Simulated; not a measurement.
# Sb2Sr2Ti2O, PBE +U with spin-orbit coupling: a self-consistent calculation at fixed positions

Program: an electronic-structure code (development build), plane waves with its own PAW datasets. The cell is a known structure type with other elements put in, then strained and with its atoms displaced. It was generated, and needn't be a real material.

## Input

Lengths are in Å, energies in eV and positions fractional. Keys for the starting density, mixing and convergence are left out.

```yaml
crystal:
  lattice:
    - [0.071551, 4.303061, -0.015721]
    - [4.404835, 0.071551, 0.011837]
    - [2.214594, 2.218649, -8.710018]
  atoms:
    - { symbol: Sb, position: [0.097381, 0.135795, 0.736045] }
    - { symbol: Sb, position: [0.868365, 0.848513, 0.251817] }
    - { symbol: Sr, position: [0.333265, 0.271973, 0.361601] }
    - { symbol: Sr, position: [0.724284, 0.659103, 0.626234] }
    - { symbol: Ti, position: [0.495367, 0.014711, 0.991827], spin: 1, spin_axis: [0.23924, 0.23967, -0.94092] }
    - { symbol: Ti, position: [0.94348, 0.481555, 0.029245], spin: -1, spin_axis: [0.23924, 0.23967, -0.94092] }
    - { symbol: O, position: [0.516669, 0.485569, 0.983886] }
kpoints:
  mp_grid: { grid: [4, 4, 2], shift: [0.0, 0.5, 0.5] }
magnetization:
  noncollinear: true
  spin_orbit: true
scf:
  occupations: { method: fermi_dirac }
hamiltonian:
  pseudopotentials: { kind: paw_fr }
  xc: pbe
  hubbard:
    projectors: all-electron-ortho-atomic
    sites: [{ species: Ti, l: d, u_eff: 2.51 }]
basis:
  ecutwfc: 420
```

## Result

- Free energy: -25631.8064 eV per cell, -3661.6866 eV per atom (its zero depends on the PAW datasets)
- Energy extrapolated to zero smearing: -25631.7894 eV per cell
- Valence electrons: 80
- k-points at the start of the run: 32
- Spin: spinor wavefunctions
- Total spin moment of the cell: about (0.0, 0.0, 0.0) μB

Electrons near each atom are the smooth valence density's integral over a sphere (radii in Å: Sb 1.40, Sr 1.40, Ti 1.40, O 0.95). The spheres may overlap, only waves up to 11 Å⁻¹ are summed, and the values aren't ionic charges. The spin moments are the program's own, under a smooth weight round each atom that overlaps its neighbours', so an atom can show some of a neighbour's spin and they needn't add up to the total.

| Atom | Electrons | Spin moment (x, y, z), μB |
|---|---|---|
| Sb 1 | 13.32 | 0.00, 0.00, 0.00 |
| Sb 2 | 13.36 | 0.00, 0.00, 0.00 |
| Sr 3 | 8.12 | 0.00, 0.00, 0.01 |
| Sr 4 | 8.13 | 0.00, 0.00, 0.00 |
| Ti 5 | 10.77 | 0.30, 0.30, -1.18 |
| Ti 6 | 10.88 | -0.29, -0.29, 1.14 |
| O 7 | 5.69 | 0.00, 0.00, 0.01 |

Eigenvalues of the Hubbard occupation matrices (spin and orbital together):

- Ti 5 3d: 0.05 0.07 0.08 0.10 0.13 0.16 0.16 0.18 0.89 0.92
- Ti 6 3d: 0.06 0.08 0.10 0.10 0.13 0.16 0.18 0.18 0.85 0.92

Long-wave Fourier components of the smooth valence density, as its integral over the cell times exp(-iG·r), in electrons:

| h k l | d, Å | Re | Im |
|---|---|---|---|
| 0 0 1 | 8.708 | 14.6 | -1.33 |
| 0 0 2 | 4.354 | -1.28 | -3.20 |
| 0 1 0 | 4.274 | 4.55 | -2.63 |
| 0 1 1 | 4.263 | 6.26 | -0.78 |
| 1 0 1 | 4.183 | 2.66 | 3.76 |
| 1 0 0 | 4.169 | 6.92 | 6.01 |
| 0 1 -1 | 3.518 | -11.1 | -1.90 |
| 0 1 2 | 3.499 | -8.21 | 1.99 |
| 1 0 2 | 3.468 | -10.3 | -5.75 |
| 1 0 -1 | 3.444 | -10.1 | 2.23 |
| 1 1 1 | 3.129 | 17.6 | 2.68 |
| 1 -1 0 | 3.027 | 16.3 | -6.07 |
| 1 1 2 | 2.946 | -16.0 | -0.98 |
| 1 1 0 | 2.943 | -17.0 | -3.27 |

This state isn't known to be the ground state.
